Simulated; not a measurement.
# Cs2Sb6Re, a composed functional: a self-consistent calculation at fixed positions

Program: an electronic-structure code (development build), plane waves with its own PAW datasets. The cell is a known structure type with other elements put in, at an estimated volume. It was generated, and needn't be a real material.

## Input

Lengths are in Å, energies in eV and positions fractional. Keys for the starting density, mixing and convergence are left out.

```yaml
crystal:
  lattice:
    - [0.0, 5.179616, 5.179616]
    - [5.179616, 0.0, 5.179616]
    - [5.179616, 5.179616, 0.0]
  atoms:
    - { symbol: Cs, position: [0.25, 0.25, 0.25] }
    - { symbol: Cs, position: [0.75, 0.75, 0.75] }
    - { symbol: Sb, position: [0.7698, 0.2302, 0.2302] }
    - { symbol: Sb, position: [0.2302, 0.7698, 0.2302] }
    - { symbol: Sb, position: [0.2302, 0.7698, 0.7698] }
    - { symbol: Sb, position: [0.7698, 0.2302, 0.7698] }
    - { symbol: Sb, position: [0.2302, 0.2302, 0.7698] }
    - { symbol: Sb, position: [0.7698, 0.7698, 0.2302] }
    - { symbol: Re, position: [0.0, 0.0, 0.0] }
kpoints:
  mp_grid: { grid: [2, 2, 2], shift: [0, 0, 0] }
magnetization:
  spin_polarized: false
scf:
  occupations: { method: fermi_dirac }
hamiltonian:
  pseudopotentials: { kind: paw }
  xc:
    exchange: pbe
    correlation: pbe
    exx: { coeff: 0.179, omega: 0.251 }
basis:
  ecutwfc: 420
```

## Result

The hybrid ran on the mesh above. Its free energy and density were then corrected to a 3×3×3 mesh, by adding the change that a PBE run showed between the two meshes.

- Free energy: -61136.3621 eV per cell, -6792.9291 eV per atom (its zero depends on the PAW datasets)
- Valence electrons: 123
- k-points at the start of the run: 3
- Spin: not polarised

Electrons near each atom are the smooth valence density's integral over a sphere (radii in Å: Cs 1.40, Sb 1.40, Re 1.40). The spheres may overlap, only waves up to 11 Å⁻¹ are summed, and the values aren't ionic charges.

| Atom | Electrons |
|---|---|
| Cs 1 | 6.73 |
| Cs 2 | 6.73 |
| Sb 3 | 13.19 |
| Sb 4 | 13.19 |
| Sb 5 | 13.19 |
| Sb 6 | 13.19 |
| Sb 7 | 13.19 |
| Sb 8 | 13.19 |
| Re 9 | 14.82 |

Long-wave Fourier components of the smooth valence density, as its integral over the cell times exp(-iG·r), in electrons:

| h k l | d, Å | Re | Im |
|---|---|---|---|
| 0 0 1 | 5.981 | 22.2 | 0.00 |
| 0 1 0 | 5.981 | 22.2 | 0.00 |
| 1 0 0 | 5.981 | 22.2 | 0.00 |
| 1 1 1 | 5.981 | 22.2 | 0.00 |
| 0 1 1 | 5.180 | 25.4 | 0.00 |
| 1 0 1 | 5.180 | 25.4 | 0.00 |
| 1 1 0 | 5.180 | 25.4 | 0.00 |
| 1 2 1 | 3.663 | -0.90 | 0.00 |
| 2 1 1 | 3.663 | -0.90 | 0.00 |
| 0 1 -1 | 3.663 | -0.90 | 0.00 |
| 1 0 -1 | 3.663 | -0.90 | 0.00 |
| 1 1 2 | 3.663 | -0.90 | 0.00 |
| 1 -1 0 | 3.663 | -0.90 | 0.00 |
| 0 1 2 | 3.123 | 6.61 | 0.00 |

This state isn't known to be the ground state.
